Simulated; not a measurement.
# S8Sc3HoH2, r2SCAN: a self-consistent calculation at fixed positions

Program: an electronic-structure code (development build), plane waves with its own PAW datasets. The cell is a crystal's, with a point defect. It was generated, and needn't be a real material.

## Input

Lengths are in Å, energies in eV and positions fractional. Keys for the starting density, mixing and convergence are left out.

```yaml
crystal:
  lattice:
    - [-0.137769, 5.591645, 5.291172]
    - [5.1464, -0.011829, 5.165232]
    - [5.149092, 5.468398, -0.014521]
  atoms:
    - { symbol: S, position: [0.250702, 0.25926, 0.260124] }
    - { symbol: S, position: [0.273843, 0.754312, 0.741067] }
    - { symbol: S, position: [0.261403, 0.267181, 0.717219] }
    - { symbol: S, position: [0.722551, 0.286461, 0.730427] }
    - { symbol: S, position: [0.699065, 0.245273, 0.292423] }
    - { symbol: S, position: [0.755633, 0.744232, 0.721857] }
    - { symbol: S, position: [0.267539, 0.718911, 0.240467] }
    - { symbol: S, position: [0.734605, 0.751078, 0.272389] }
    - { symbol: Sc, position: [0.500139, 0.474946, 0.518248] }
    - { symbol: Sc, position: [0.990899, 0.495754, 0.506786] }
    - { symbol: Ho, position: [0.494116, 0.498027, 0.000375] }
    - { symbol: Sc, position: [0.499791, 0.001104, 0.489742] }
    - { symbol: H, position: [0.098573, 0.164327, 0.131735] }
    - { symbol: H, position: [0.85632, 0.880456, 0.874104] }
kpoints:
  mp_grid: { grid: [3, 3, 3], shift: [0.0, 0.0, 0.0] }
magnetization:
  spin_polarized: false
scf:
  occupations: { method: fermi_dirac }
  lower_state_search: standard
hamiltonian:
  pseudopotentials: { kind: paw }
  xc: r2scan
total_charge: 2
basis:
  ecutwfc: 500
```

## Result

- Free energy: -25051.0448 eV per cell, -1789.3603 eV per atom (its zero depends on the PAW datasets)
- Energy extrapolated to zero smearing: -25050.8331 eV per cell
- Valence electrons: 102
- k-points at the start of the run: 14
- Spin: not polarised

Electrons near each atom are the smooth valence density's integral over a sphere (radii in Å: S 1.32, Sc 1.40, Ho 1.40, H 0.66). The spheres may overlap, only waves up to 11 Å⁻¹ are summed, and the values aren't ionic charges.

| Atom | Electrons |
|---|---|
| S 1 | 5.21 |
| S 2 | 5.17 |
| S 3 | 5.22 |
| S 4 | 5.30 |
| S 5 | 5.30 |
| S 6 | 5.18 |
| S 7 | 5.18 |
| S 8 | 5.13 |
| Sc 9 | 9.69 |
| Sc 10 | 9.50 |
| Ho 11 | 19.05 |
| Sc 12 | 9.68 |
| H 13 | 0.33 |
| H 14 | 0.33 |

Long-wave Fourier components of the smooth valence density, as its integral over the cell times exp(-iG·r), in electrons:

| h k l | d, Å | Re | Im |
|---|---|---|---|
| 1 0 0 | 6.296 | -31.0 | -0.25 |
| 0 0 1 | 6.111 | -12.8 | 0.82 |
| 0 1 0 | 6.098 | -29.1 | -2.05 |
| 1 1 1 | 6.080 | 29.4 | 1.47 |
| 1 0 1 | 5.534 | -8.75 | -2.47 |
| 1 1 0 | 5.233 | 8.35 | 3.17 |
| 0 1 1 | 5.214 | -9.00 | 0.58 |
| 1 -1 0 | 3.843 | 9.76 | -1.25 |
| 2 1 1 | 3.841 | -9.68 | -1.36 |
| 0 1 -1 | 3.764 | -6.79 | 4.35 |
| 1 1 2 | 3.749 | 6.54 | -0.52 |
| 1 0 -1 | 3.744 | -5.98 | -2.86 |
| 1 2 1 | 3.646 | -9.44 | 1.92 |
| 2 0 1 | 3.352 | -5.99 | 0.91 |

This state isn't known to be the ground state.
